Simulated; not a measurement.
# VF3K, PBE with spin-orbit coupling: a self-consistent calculation at fixed positions

Program: an electronic-structure code (development build), plane waves with its own PAW datasets. The cell is strained, with displaced atoms. It was generated, and needn't be a real material.

## Input

Lengths are in Å, energies in eV and positions fractional. Keys for the starting density, mixing and convergence are left out.

```yaml
crystal:
  lattice:
    - [4.079321, -0.040592, -0.019778]
    - [-0.040592, 4.202237, 0.038417]
    - [-0.019778, 0.038417, 4.016967]
  atoms:
    - { symbol: V, position: [0.497527, 0.505819, 0.488324], spin: 2, spin_axis: [0.04877, -0.61407, 0.78774] }
    - { symbol: F, position: [0.485234, 0.502483, 0.996372] }
    - { symbol: F, position: [0.999167, 0.496261, 0.497478] }
    - { symbol: F, position: [0.489812, 0.993802, 0.496905] }
    - { symbol: K, position: [0.026735, 0.011732, 0.004826] }
kpoints:
  mp_grid: { grid: [5, 4, 5], shift: [0.0, 0.0, 0.5] }
magnetization:
  noncollinear: true
  spin_orbit: true
scf:
  occupations: { method: cold, width: 0.0563 }
hamiltonian:
  pseudopotentials: { kind: paw_fr }
  xc: pbe
basis:
  ecutwfc: 420
```

## Result

- Free energy: -6880.0858 eV per cell, -1376.0172 eV per atom (its zero depends on the PAW datasets)
- Energy extrapolated to zero smearing: -6880.0858 eV per cell
- Valence electrons: 43
- k-points at the start of the run: 100
- Spin: spinor wavefunctions
- Total spin moment of the cell: about (0.1, -1.8, 2.4) μB

Electrons near each atom are the smooth valence density's integral over a sphere (radii in Å: V 1.40, F 0.96, K 1.40). The spheres may overlap, only waves up to 11 Å⁻¹ are summed, and the values aren't ionic charges. The spin moments are the program's own, under a smooth weight round each atom that overlaps its neighbours', so an atom can show some of a neighbour's spin and they needn't add up to the total.

| Atom | Electrons | Spin moment (x, y, z), μB |
|---|---|---|
| V 1 | 12.50 | 0.12, -1.47, 1.89 |
| F 2 | 6.76 | 0.01, -0.17, 0.22 |
| F 3 | 6.75 | 0.01, -0.15, 0.20 |
| F 4 | 6.73 | 0.01, -0.12, 0.16 |
| K 5 | 7.84 | 0.00, 0.00, 0.01 |

Long-wave Fourier components of the smooth valence density, as its integral over the cell times exp(-iG·r), in electrons:

| h k l | d, Å | Re | Im |
|---|---|---|---|
| 0 1 0 | 4.201 | -9.91 | 0.09 |
| 1 0 0 | 4.079 | -9.88 | -2.16 |
| 0 0 1 | 4.016 | -9.77 | -0.99 |
| 1 -1 0 | 2.955 | 7.77 | 0.52 |
| 0 1 1 | 2.930 | 7.75 | -0.35 |
| 1 1 0 | 2.898 | 7.55 | -1.65 |
| 0 1 -1 | 2.877 | 7.58 | -0.97 |
| 1 0 -1 | 2.875 | 7.58 | -1.22 |
| 1 0 1 | 2.848 | 7.45 | -0.51 |
| 1 -1 -1 | 2.403 | 11.1 | 0.17 |
| 1 -1 1 | 2.358 | 10.9 | -0.55 |
| 1 1 1 | 2.357 | 10.7 | -0.15 |
| 1 1 -1 | 2.344 | 10.8 | 0.57 |
| 0 2 0 | 2.100 | 22.0 | -0.52 |

This state isn't known to be the ground state.
